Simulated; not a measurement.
# Au4Si4Ce2, PBE: a self-consistent calculation at fixed positions

Program: an electronic-structure code (development build), plane waves with its own PAW datasets. The cell matches entry 1510381 of the Crystallography Open Database, at 1.005 times its volume per atom.

## Input

Lengths are in Å, energies in eV and positions fractional. Keys for the starting density, mixing and convergence are left out.

```yaml
crystal:
  lattice:
    - [0.0, 4.33288885, 0.0]
    - [2.16644443, -2.16644443, 5.12815324]
    - [-4.33288885, 0.0, 10.25630649]
  atoms:
    - { symbol: Au, position: [0.125, 0.25, 0.625] }
    - { symbol: Au, position: [0.625, 0.25, 0.125] }
    - { symbol: Au, position: [0.375, 0.75, 0.875] }
    - { symbol: Au, position: [0.875, 0.75, 0.375] }
    - { symbol: Si, position: [0.195, 0.39, 0.195] }
    - { symbol: Si, position: [0.695, 0.39, 0.695] }
    - { symbol: Si, position: [0.305, 0.61, 0.305] }
    - { symbol: Si, position: [0.805, 0.61, 0.805] }
    - { symbol: Ce, position: [0.0, 0.0, 0.0] }
    - { symbol: Ce, position: [0.5, 0.0, 0.5] }
kpoints:
  mp_grid: { grid: [5, 5, 3], shift: [0.0, 0.5, 0.5] }
magnetization:
  spin_polarized: true
scf:
  occupations: { method: fermi_dirac }
hamiltonian:
  pseudopotentials: { kind: paw }
  xc: pbe
basis:
  ecutwfc: 420
```

## Result

- Free energy: -68297.8262 eV per cell, -6829.7826 eV per atom (its zero depends on the PAW datasets)
- Energy extrapolated to zero smearing: -68297.6142 eV per cell
- Valence electrons: 116
- k-points at the start of the run: 24
- Spin: collinear
- Total spin moment of the cell: about 1.5 μB

Electrons near each atom are the smooth valence density's integral over a sphere (radii in Å: Au 1.40, Si 1.40, Ce 1.40). The spheres may overlap, only waves up to 11 Å⁻¹ are summed, and the values aren't ionic charges. The spin moments are the program's own, from other spheres that don't overlap.

| Atom | Electrons | Spin moment, μB |
|---|---|---|
| Au 1 | 17.99 | 0.00 |
| Au 2 | 17.99 | 0.00 |
| Au 3 | 17.99 | 0.00 |
| Au 4 | 17.99 | 0.00 |
| Si 5 | 3.57 | 0.00 |
| Si 6 | 3.57 | 0.00 |
| Si 7 | 3.57 | 0.00 |
| Si 8 | 3.57 | 0.00 |
| Ce 9 | 9.29 | 0.72 |
| Ce 10 | 9.29 | 0.72 |

Long-wave Fourier components of the smooth valence density, as its integral over the cell times exp(-iG·r), in electrons:

| h k l | d, Å | Re | Im |
|---|---|---|---|
| 0 1 2 | 5.128 | -44.9 | 0.00 |
| 0 0 2 | 3.991 | 7.36 | 0.00 |
| 0 1 0 | 3.991 | 7.36 | 0.00 |
| 1 0 1 | 3.991 | 7.36 | 0.00 |
| 1 -1 -1 | 3.991 | 7.36 | 0.00 |
| 1 0 -1 | 3.064 | -33.9 | 0.00 |
| 1 -1 1 | 3.064 | -33.9 | 0.00 |
| 0 1 4 | 2.684 | 8.62 | 0.00 |
| 0 2 2 | 2.684 | 8.61 | 0.00 |
| 1 1 3 | 2.684 | 8.61 | 0.00 |
| 1 -2 -3 | 2.684 | 8.61 | 0.00 |
| 1 0 3 | 2.630 | 48.6 | 0.00 |
| 1 -1 -3 | 2.630 | 48.6 | 0.00 |
| 1 1 1 | 2.630 | 48.6 | 0.00 |

This state isn't known to be the ground state. An open f shell has many self-consistent states, and a run often ends in a higher one.
